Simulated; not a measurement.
# Cd4O2F2Cl2, a composed functional: a self-consistent calculation at fixed positions

Program: an electronic-structure code (development build), plane waves with its own PAW datasets. The cell is a known structure type with other elements put in, at an estimated volume. It was generated, and needn't be a real material.

## Input

Lengths are in Å, energies in eV and positions fractional. Keys for the starting density, mixing and convergence are left out.

```yaml
crystal:
  lattice:
    - [-5.431032, 0.0, 0.0]
    - [0.0, -5.431032, 0.0]
    - [0.0, 2.715516, 5.953158]
  atoms:
    - { symbol: Cd, position: [0.7806, 0.89638, 0.29276] }
    - { symbol: Cd, position: [0.2194, 0.39638, 0.29276] }
    - { symbol: Cd, position: [0.7806, 0.60362, 0.70724] }
    - { symbol: Cd, position: [0.2194, 0.10362, 0.70724] }
    - { symbol: O, position: [0.0, 0.25, 0.5] }
    - { symbol: O, position: [0.0, 0.75, 0.5] }
    - { symbol: F, position: [0.5, 0.25, 0.5] }
    - { symbol: F, position: [0.5, 0.75, 0.5] }
    - { symbol: Cl, position: [0.7803, 0.25, 0.0] }
    - { symbol: Cl, position: [0.2197, 0.75, 0.0] }
kpoints:
  mp_grid: { grid: [4, 4, 3], shift: [0.0, 0.5, 0.0] }
magnetization:
  spin_polarized: false
scf:
  occupations: { method: gaussian, width: 0.041 }
  lower_state_search: "off"
hamiltonian:
  pseudopotentials: { kind: paw }
  xc:
    exchange: { pbe: { weight: 1.0, kappa: 0.827, mu: 0.2181 } }
    correlation: pbe
basis:
  ecutwfc: 420
```

## Result

- Free energy: -37926.0394 eV per cell, -3792.6039 eV per atom (its zero depends on the PAW datasets)
- Energy extrapolated to zero smearing: -37926.0377 eV per cell
- Valence electrons: 120
- k-points at the start of the run: 18
- Spin: not polarised

Electrons near each atom are the smooth valence density's integral over a sphere (radii in Å: Cd 1.40, O 0.95, F 0.96, Cl 1.28). The spheres may overlap, only waves up to 11 Å⁻¹ are summed, and the values aren't ionic charges.

| Atom | Electrons |
|---|---|
| Cd 1 | 18.59 |
| Cd 2 | 18.59 |
| Cd 3 | 18.59 |
| Cd 4 | 18.59 |
| O 5 | 5.63 |
| O 6 | 5.63 |
| F 7 | 6.67 |
| F 8 | 6.67 |
| Cl 9 | 6.13 |
| Cl 10 | 6.13 |

Long-wave Fourier components of the smooth valence density, as its integral over the cell times exp(-iG·r), in electrons:

| h k l | d, Å | Re | Im |
|---|---|---|---|
| 0 0 1 | 5.953 | -31.8 | 0.00 |
| 1 0 0 | 5.431 | 13.6 | 0.00 |
| 1 0 1 | 4.012 | 0.56 | 0.00 |
| 1 0 -1 | 4.012 | 0.56 | 0.00 |
| 1 1 0 | 3.655 | -26.9 | 0.00 |
| 1 1 -1 | 3.655 | -26.9 | 0.00 |
| 1 -1 0 | 3.655 | 26.9 | 0.00 |
| 1 -1 1 | 3.655 | 26.9 | 0.00 |
| 0 0 2 | 2.977 | -19.2 | 0.00 |
| 1 1 1 | 2.760 | 52.2 | 0.00 |
| 1 1 -2 | 2.760 | 52.2 | 0.00 |
| 1 -1 2 | 2.760 | -52.2 | 0.00 |
| 1 -1 -1 | 2.760 | -52.2 | 0.00 |
| 0 2 -1 | 2.716 | -37.3 | 0.00 |

This state isn't known to be the ground state.
